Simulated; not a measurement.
# I6Cs2Pt, r2SCAN: a self-consistent calculation at fixed positions

Program: an electronic-structure code (development build), plane waves with its own PAW datasets. The cell is strained, with displaced atoms. It was generated, and needn't be a real material.

## Input

Lengths are in Å, energies in eV and positions fractional. Keys for the starting density, mixing and convergence are left out.

```yaml
crystal:
  lattice:
    - [0.02117, 5.591017, 5.620622]
    - [5.744178, -0.083132, 5.724923]
    - [5.681416, 5.632557, -0.02037]
  atoms:
    - { symbol: I, position: [0.738241, 0.229766, 0.279538] }
    - { symbol: I, position: [0.203281, 0.749901, 0.225046] }
    - { symbol: I, position: [0.220673, 0.775578, 0.772795] }
    - { symbol: I, position: [0.737014, 0.222661, 0.769326] }
    - { symbol: I, position: [0.252401, 0.273261, 0.720573] }
    - { symbol: I, position: [0.81298, 0.77965, 0.167528] }
    - { symbol: Cs, position: [0.216261, 0.266625, 0.30803] }
    - { symbol: Cs, position: [0.731616, 0.770953, 0.708147] }
    - { symbol: Pt, position: [0.980356, 0.978812, 0.006514] }
kpoints:
  mp_grid: { grid: [3, 3, 3], shift: [0.5, 0.5, 0.5] }
magnetization:
  spin_polarized: false
scf:
  occupations: { method: fermi_dirac, width: 0.0213 }
  lower_state_search: "off"
hamiltonian:
  pseudopotentials: { kind: paw }
  xc: r2scan
basis:
  ecutwfc: 500
```

## Result

- Free energy: -69080.9107 eV per cell, -7675.6567 eV per atom (its zero depends on the PAW datasets)
- Energy extrapolated to zero smearing: -69080.9107 eV per cell
- Valence electrons: 138
- k-points at the start of the run: 14
- Spin: not polarised

Electrons near each atom are the smooth valence density's integral over a sphere (radii in Å: I 1.40, Cs 1.40, Pt 1.40). The spheres may overlap, only waves up to 11 Å⁻¹ are summed, and the values aren't ionic charges.

| Atom | Electrons |
|---|---|
| I 1 | 15.07 |
| I 2 | 15.19 |
| I 3 | 15.17 |
| I 4 | 15.11 |
| I 5 | 15.09 |
| I 6 | 15.72 |
| Cs 7 | 6.69 |
| Cs 8 | 6.68 |
| Pt 9 | 17.56 |

Long-wave Fourier components of the smooth valence density, as the integral over the cell of the density times exp(-iG·r), in electrons:

| h k l | d, Å | Re | Im |
|---|---|---|---|
| 0 1 0 | 6.654 | 23.5 | 1.88 |
| 0 0 1 | 6.558 | 19.9 | 1.52 |
| 1 1 1 | 6.525 | 26.9 | 4.46 |
| 1 0 0 | 6.493 | 26.8 | 1.70 |
| 0 1 1 | 5.702 | 31.9 | 16.9 |
| 1 1 0 | 5.681 | 32.1 | 24.6 |
| 1 0 1 | 5.652 | 33.0 | -2.63 |
| 1 2 1 | 4.054 | -4.30 | 18.9 |
| 0 1 -1 | 4.052 | 0.54 | 15.9 |
| 1 -1 0 | 4.028 | -1.77 | -4.50 |
| 1 1 2 | 4.000 | -2.76 | 7.98 |
| 1 0 -1 | 3.995 | 2.23 | 13.3 |
| 2 1 1 | 3.964 | 1.13 | 2.12 |
| 1 2 0 | 3.462 | 12.8 | 8.33 |

This state isn't known to be the ground state.
